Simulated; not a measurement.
# NiCr2S4, a composed functional: a self-consistent calculation at fixed positions

Program: an electronic-structure code (development build), plane waves with its own PAW datasets. The cell is strained, with displaced atoms. It was generated, and needn't be a real material.

## Input

Lengths are in Å, energies in eV and positions fractional. Keys for the starting density, mixing and convergence are left out.

```yaml
crystal:
  lattice:
    - [0.006757, 3.436457, 0.016852]
    - [5.927156, 0.011735, 0.016591]
    - [-2.873905, 1.685121, -5.62169]
  atoms:
    - { symbol: Ni, position: [0.543553, 0.562993, 0.044247] }
    - { symbol: Cr, position: [0.31803, 0.744875, 0.510503] }
    - { symbol: Cr, position: [0.742971, 0.238151, 0.500306] }
    - { symbol: S, position: [0.881934, 0.464139, 0.223541] }
    - { symbol: S, position: [0.192739, 0.498296, 0.740336] }
    - { symbol: S, position: [0.315113, 0.954278, 0.248348] }
    - { symbol: S, position: [0.695952, 0.069835, 0.755139] }
kpoints:
  mp_grid: { grid: [6, 4, 3], shift: [0.0, 0.0, 0.5] }
magnetization:
  spin_polarized: false
scf:
  occupations: { method: fermi_dirac }
  lower_state_search: "off"
hamiltonian:
  pseudopotentials: { kind: paw }
  xc: { exchange: { rpw86: 0.34, slater: 0.66 }, correlation: pbesol }
basis:
  ecutwfc: 420
```

## Result

- Free energy: -15974.2581 eV per cell, -2282.0369 eV per atom (its zero depends on the PAW datasets)
- Energy extrapolated to zero smearing: -15974.0973 eV per cell
- Valence electrons: 70
- k-points at the start of the run: 38
- Spin: not polarised

Electrons near each atom are the smooth valence density's integral over a sphere (radii in Å: Ni 1.38, Cr 1.40, S 1.32). The spheres may overlap, only waves up to 11 Å⁻¹ are summed, and the values aren't ionic charges.

| Atom | Electrons |
|---|---|
| Ni 1 | 18.06 |
| Cr 2 | 13.30 |
| Cr 3 | 13.65 |
| S 4 | 5.45 |
| S 5 | 5.45 |
| S 6 | 5.43 |
| S 7 | 5.28 |

Long-wave Fourier components of the smooth valence density, as the integral over the cell of the density times exp(-iG·r), in electrons:

| h k l | d, Å | Re | Im |
|---|---|---|---|
| 0 0 1 | 5.622 | -7.93 | -3.63 |
| 0 1 0 | 5.270 | -14.9 | 4.58 |
| 0 1 -1 | 5.216 | -18.3 | 2.12 |
| 1 0 0 | 3.295 | -17.1 | 4.04 |
| 1 0 1 | 3.277 | -7.39 | 5.86 |
| 0 1 1 | 3.186 | -10.6 | 8.35 |
| 0 1 -2 | 3.150 | -14.1 | -2.72 |
| 1 1 0 | 2.978 | 26.0 | -10.6 |
| 1 -1 1 | 2.967 | 22.9 | -6.24 |
| 0 2 -1 | 2.963 | 26.0 | -3.64 |
| 0 0 2 | 2.811 | 19.9 | -9.17 |
| 1 -1 0 | 2.640 | -8.44 | 6.37 |
| 0 2 0 | 2.635 | -1.27 | -10.4 |
| 1 1 -1 | 2.634 | 2.52 | -4.30 |

This state isn't known to be the ground state. Spin polarisation was switched off, and a magnetic state may lie much lower.
